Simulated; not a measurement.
# Bi4C6S4, a composed functional: a self-consistent calculation at fixed positions

Program: an electronic-structure code (development build), plane waves with its own PAW datasets. The cell is a known structure type with other elements put in, at an estimated volume. It was generated, and needn't be a real material.

## Input

Lengths are in Å, energies in eV and positions fractional. Keys for the starting density, mixing and convergence are left out.

```yaml
crystal:
  lattice:
    - [-4.007194, 4.007194, 4.007194]
    - [4.007194, -4.007194, 4.007194]
    - [4.007194, 4.007194, -4.007194]
  atoms:
    - { symbol: Bi, position: [0.5, 0.0, 0.4864] }
    - { symbol: Bi, position: [0.0136, 0.0136, 0.0136] }
    - { symbol: Bi, position: [0.0, 0.4864, 0.5] }
    - { symbol: Bi, position: [0.4864, 0.5, 0.0] }
    - { symbol: C, position: [0.25, 0.5367, 0.2867] }
    - { symbol: C, position: [0.75, 0.9633, 0.2133] }
    - { symbol: C, position: [0.2867, 0.25, 0.5367] }
    - { symbol: C, position: [0.2133, 0.75, 0.9633] }
    - { symbol: C, position: [0.5367, 0.2867, 0.25] }
    - { symbol: C, position: [0.9633, 0.2133, 0.75] }
    - { symbol: S, position: [0.9484, 0.5, 0.0] }
    - { symbol: S, position: [0.0, 0.9484, 0.5] }
    - { symbol: S, position: [0.5516, 0.5516, 0.5516] }
    - { symbol: S, position: [0.5, 0.0, 0.9484] }
kpoints:
  mp_grid: { grid: [3, 3, 3], shift: [0.5, 0.5, 0.5] }
magnetization:
  spin_polarized: false
scf:
  occupations: { method: fermi_dirac, width: 0.0734 }
  lower_state_search: "off"
hamiltonian:
  pseudopotentials: { kind: paw }
  xc: { exchange: { b88: 0.48, pbe: 0.52 }, correlation: pbesol }
basis:
  ecutwfc: 420
```

## Result

- Free energy: -54850.5953 eV per cell, -3917.8997 eV per atom (its zero depends on the PAW datasets)
- Energy extrapolated to zero smearing: -54850.5187 eV per cell
- Valence electrons: 108
- k-points at the start of the run: 4
- Spin: not polarised

Electrons near each atom are the smooth valence density's integral over a sphere (radii in Å: Bi 1.40, C 1.06, S 1.32). The spheres may overlap, only waves up to 11 Å⁻¹ are summed, and the values aren't ionic charges.

| Atom | Electrons |
|---|---|
| Bi 1 | 12.60 |
| Bi 2 | 12.60 |
| Bi 3 | 12.60 |
| Bi 4 | 12.60 |
| C 5 | 3.28 |
| C 6 | 3.28 |
| C 7 | 3.28 |
| C 8 | 3.28 |
| C 9 | 3.28 |
| C 10 | 3.28 |
| S 11 | 5.16 |
| S 12 | 5.16 |
| S 13 | 5.16 |
| S 14 | 5.16 |

Long-wave Fourier components of the smooth valence density, as its integral over the cell times exp(-iG·r), in electrons:

| h k l | d, Å | Re | Im |
|---|---|---|---|
| 0 0 1 | 5.667 | 0.00 | -4.15 |
| 0 1 0 | 5.667 | 0.00 | -4.15 |
| 0 1 -1 | 5.667 | 0.00 | 4.15 |
| 1 0 0 | 5.667 | 0.00 | -4.15 |
| 1 0 -1 | 5.667 | 0.00 | -4.15 |
| 1 -1 0 | 5.667 | 0.00 | 4.15 |
| 1 1 -1 | 4.007 | 20.8 | 0.00 |
| 1 -1 1 | 4.007 | 20.8 | 0.00 |
| 1 -1 -1 | 4.007 | 20.8 | 0.00 |
| 0 1 1 | 3.272 | 1.44 | 2.70 |
| 0 1 -2 | 3.272 | 1.44 | 2.70 |
| 0 2 -1 | 3.272 | -1.44 | 2.70 |
| 1 0 1 | 3.272 | 1.44 | 2.70 |
| 1 0 -2 | 3.272 | -1.44 | -2.70 |

This state isn't known to be the ground state.
